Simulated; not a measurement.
# Ta2B4Sr4, r2SCAN: a self-consistent calculation at fixed positions

Program: an electronic-structure code (development build), plane waves with its own PAW datasets. The cell is a known structure type with other elements put in, then strained and with its atoms displaced. It was generated, and needn't be a real material.

## Input

Lengths are in Å, energies in eV and positions fractional. Keys for the starting density, mixing and convergence are left out.

```yaml
crystal:
  lattice:
    - [6.846629, 0.036699, -0.016487]
    - [0.036699, 6.957095, 0.021962]
    - [-0.009005, 0.011994, 3.784846]
  atoms:
    - { symbol: Ta, position: [0.98881, 0.99852, 0.988491] }
    - { symbol: Ta, position: [0.504622, 0.497104, 0.003434] }
    - { symbol: B, position: [0.399563, 0.893842, 0.001117] }
    - { symbol: B, position: [0.115086, 0.381871, 0.997062] }
    - { symbol: B, position: [0.607135, 0.115256, 0.954779] }
    - { symbol: B, position: [0.892897, 0.603705, 0.016089] }
    - { symbol: Sr, position: [0.167712, 0.687245, 0.491112] }
    - { symbol: Sr, position: [0.328219, 0.185916, 0.518626] }
    - { symbol: Sr, position: [0.809831, 0.328738, 0.497119] }
    - { symbol: Sr, position: [0.670272, 0.836001, 0.472414] }
kpoints:
  mp_grid: { grid: [3, 3, 5], shift: [0.0, 0.5, 0.5] }
magnetization:
  spin_polarized: false
scf:
  occupations: { method: cold, width: 0.0112 }
  lower_state_search: "off"
hamiltonian:
  pseudopotentials: { kind: paw }
  xc: r2scan
basis:
  ecutwfc: 500
```

## Result

- Free energy: -34723.6075 eV per cell, -3472.3607 eV per atom (its zero depends on the PAW datasets)
- Energy extrapolated to zero smearing: -34723.6075 eV per cell
- Valence electrons: 78
- k-points at the start of the run: 23
- Spin: not polarised

Electrons near each atom are the smooth valence density's integral over a sphere (radii in Å: Ta 1.40, B 1.15, Sr 1.40). The spheres may overlap, only waves up to 11 Å⁻¹ are summed, and the values aren't ionic charges.

| Atom | Electrons |
|---|---|
| Ta 1 | 10.94 |
| Ta 2 | 10.96 |
| B 3 | 2.54 |
| B 4 | 2.51 |
| B 5 | 2.62 |
| B 6 | 2.54 |
| Sr 7 | 8.31 |
| Sr 8 | 8.35 |
| Sr 9 | 8.35 |
| Sr 10 | 8.35 |

Long-wave Fourier components of the smooth valence density, as its integral over the cell times exp(-iG·r), in electrons:

| h k l | d, Å | Re | Im |
|---|---|---|---|
| 0 1 0 | 6.957 | 0.41 | -0.59 |
| 1 0 0 | 6.846 | -0.94 | 1.58 |
| 1 1 0 | 4.906 | 8.69 | 1.73 |
| 1 -1 0 | 4.854 | 8.05 | -0.97 |
| 0 0 1 | 3.785 | 0.32 | 0.03 |
| 0 2 0 | 3.478 | 3.10 | 1.95 |
| 2 0 0 | 3.423 | 3.70 | -0.45 |
| 0 1 1 | 3.333 | 1.73 | 0.98 |
| 1 0 -1 | 3.319 | -0.62 | 0.25 |
| 0 1 -1 | 3.316 | -2.23 | -1.17 |
| 1 0 1 | 3.305 | 1.26 | 0.54 |
| 1 2 0 | 3.115 | -10.0 | 1.44 |
| 1 -2 0 | 3.088 | 9.92 | 2.97 |
| 2 1 0 | 3.084 | 10.6 | 1.96 |

This state isn't known to be the ground state.
